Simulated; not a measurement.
# Cl, PBE: a self-consistent calculation at fixed positions

Program: an electronic-structure code (development build), plane waves with its own PAW datasets. The system is an isolated atom, molecule or cluster in a periodic box.

## Input

Lengths are in Å, energies in eV and positions fractional. Keys for the starting density, mixing and convergence are left out.

```yaml
crystal:
  lattice:
    - [8.064517, 0.0, 0.0]
    - [0.0, 5.309983, 0.0]
    - [0.0, 0.0, 8.170852]
  atoms:
    - { symbol: Cl, position: [0.075955, 0.086132, 0.541017] }
kpoints:
  mp_grid: { grid: [1, 1, 1], shift: [0.0, 0.0, 0.0] }
magnetization:
  spin_polarized: false
scf:
  occupations: { method: fermi_dirac }
  lower_state_search: "off"
hamiltonian:
  pseudopotentials: { kind: paw }
  xc: pbe
basis:
  ecutwfc: 420
```

## Result

- Free energy: -1077.9079 eV per cell, -1077.9079 eV per atom (its zero depends on the PAW datasets)
- Energy extrapolated to zero smearing: -1077.7729 eV per cell
- Valence electrons: 7
- k-points at the start of the run: 1
- Spin: not polarised

Electrons near each atom are the smooth valence density's integral over a sphere (radii in Å: Cl 1.28). The spheres may overlap, only waves up to 11 Å⁻¹ are summed, and the values aren't ionic charges.

| Atom | Electrons |
|---|---|
| Cl 1 | 5.82 |

Long-wave Fourier components of the smooth valence density, as its integral over the cell times exp(-iG·r), in electrons:

| h k l | d, Å | Re | Im |
|---|---|---|---|
| 0 0 1 | 8.171 | -6.11 | 1.61 |
| 1 0 0 | 8.065 | 5.60 | -2.90 |
| 1 0 1 | 5.740 | -4.23 | 3.82 |
| 1 0 -1 | 5.740 | -5.57 | 1.24 |
| 0 1 0 | 5.310 | 4.75 | -2.85 |
| 0 1 1 | 4.452 | -3.50 | 3.59 |
| 0 1 -1 | 4.452 | -4.81 | 1.40 |
| 1 1 0 | 4.435 | 2.63 | -4.26 |
| 1 -1 0 | 4.435 | 4.99 | 0.32 |
| 0 0 2 | 4.085 | 4.09 | -2.31 |
| 2 0 0 | 4.032 | 2.69 | -3.79 |
| 1 1 1 | 3.898 | -1.32 | 4.34 |
| 1 1 -1 | 3.898 | -3.29 | 3.13 |
| 1 -1 1 | 3.898 | -4.45 | 0.87 |

This state isn't known to be the ground state.
